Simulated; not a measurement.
# O4S2Sc4, a composed functional: a self-consistent calculation at fixed positions

Program: an electronic-structure code (development build), plane waves with its own PAW datasets. The cell is strained, with displaced atoms. It was generated, and needn't be a real material.

## Input

Lengths are in Å, energies in eV and positions fractional. Keys for the starting density, mixing and convergence are left out.

```yaml
crystal:
  lattice:
    - [1.754854, 3.039009, -0.001792]
    - [-1.752327, 3.03755, -0.002879]
    - [0.003867, -0.009593, 12.472132]
  atoms:
    - { symbol: O, position: [0.29803, 0.372021, 0.076727] }
    - { symbol: O, position: [0.650554, 0.671242, 0.567962] }
    - { symbol: O, position: [0.343961, 0.360224, 0.433938] }
    - { symbol: O, position: [0.657499, 0.684139, 0.941324] }
    - { symbol: S, position: [0.981975, 0.012461, 0.245234] }
    - { symbol: S, position: [0.981562, 0.022588, 0.74753] }
    - { symbol: Sc, position: [0.310899, 0.383698, 0.913264] }
    - { symbol: Sc, position: [0.613763, 0.65325, 0.394175] }
    - { symbol: Sc, position: [0.337562, 0.305052, 0.609148] }
    - { symbol: Sc, position: [0.675021, 0.669471, 0.110962] }
kpoints:
  mp_grid: { grid: [6, 6, 2], shift: [0.0, 0.5, 0.0] }
magnetization:
  spin_polarized: false
scf:
  occupations: { method: methfessel_paxton, width: 0.0524 }
  lower_state_search: "off"
hamiltonian:
  pseudopotentials: { kind: paw }
  xc: { exchange: { pbe: 0.26, rpbe: 0.74 }, correlation: pbe }
basis:
  ecutwfc: 420
```

## Result

- Free energy: -12658.9508 eV per cell, -1265.8951 eV per atom (its zero depends on the PAW datasets)
- Energy extrapolated to zero smearing: -12658.9508 eV per cell
- Valence electrons: 80
- k-points at the start of the run: 36
- Spin: not polarised

Electrons near each atom are the smooth valence density's integral over a sphere (radii in Å: O 0.95, S 1.32, Sc 1.40). The spheres may overlap, only waves up to 11 Å⁻¹ are summed, and the values aren't ionic charges.

| Atom | Electrons |
|---|---|
| O 1 | 5.82 |
| O 2 | 5.77 |
| O 3 | 5.82 |
| O 4 | 5.81 |
| S 5 | 5.52 |
| S 6 | 5.44 |
| Sc 7 | 10.05 |
| Sc 8 | 10.23 |
| Sc 9 | 9.94 |
| Sc 10 | 10.13 |

Long-wave Fourier components of the smooth valence density, as the integral over the cell of the density times exp(-iG·r), in electrons:

| h k l | d, Å | Re | Im |
|---|---|---|---|
| 0 0 1 | 12.472 | 0.66 | -1.65 |
| 0 0 2 | 6.236 | 14.7 | -2.43 |
| 0 0 3 | 4.157 | 2.12 | 0.30 |
| 0 0 4 | 3.118 | -18.0 | 4.40 |
| 1 0 0 | 3.039 | -17.2 | -1.46 |
| 1 1 0 | 3.038 | -13.0 | -0.20 |
| 0 1 0 | 3.037 | -18.5 | 1.43 |
| 1 1 -1 | 2.953 | 4.27 | 2.94 |
| 1 0 -1 | 2.952 | -2.73 | -1.11 |
| 1 0 1 | 2.952 | 9.40 | 1.10 |
| 0 1 -1 | 2.951 | -8.37 | 0.21 |
| 1 1 1 | 2.951 | -8.66 | 0.75 |
| 0 1 1 | 2.949 | 4.94 | 3.11 |
| 1 1 -2 | 2.733 | -11.9 | -3.93 |

This state isn't known to be the ground state.
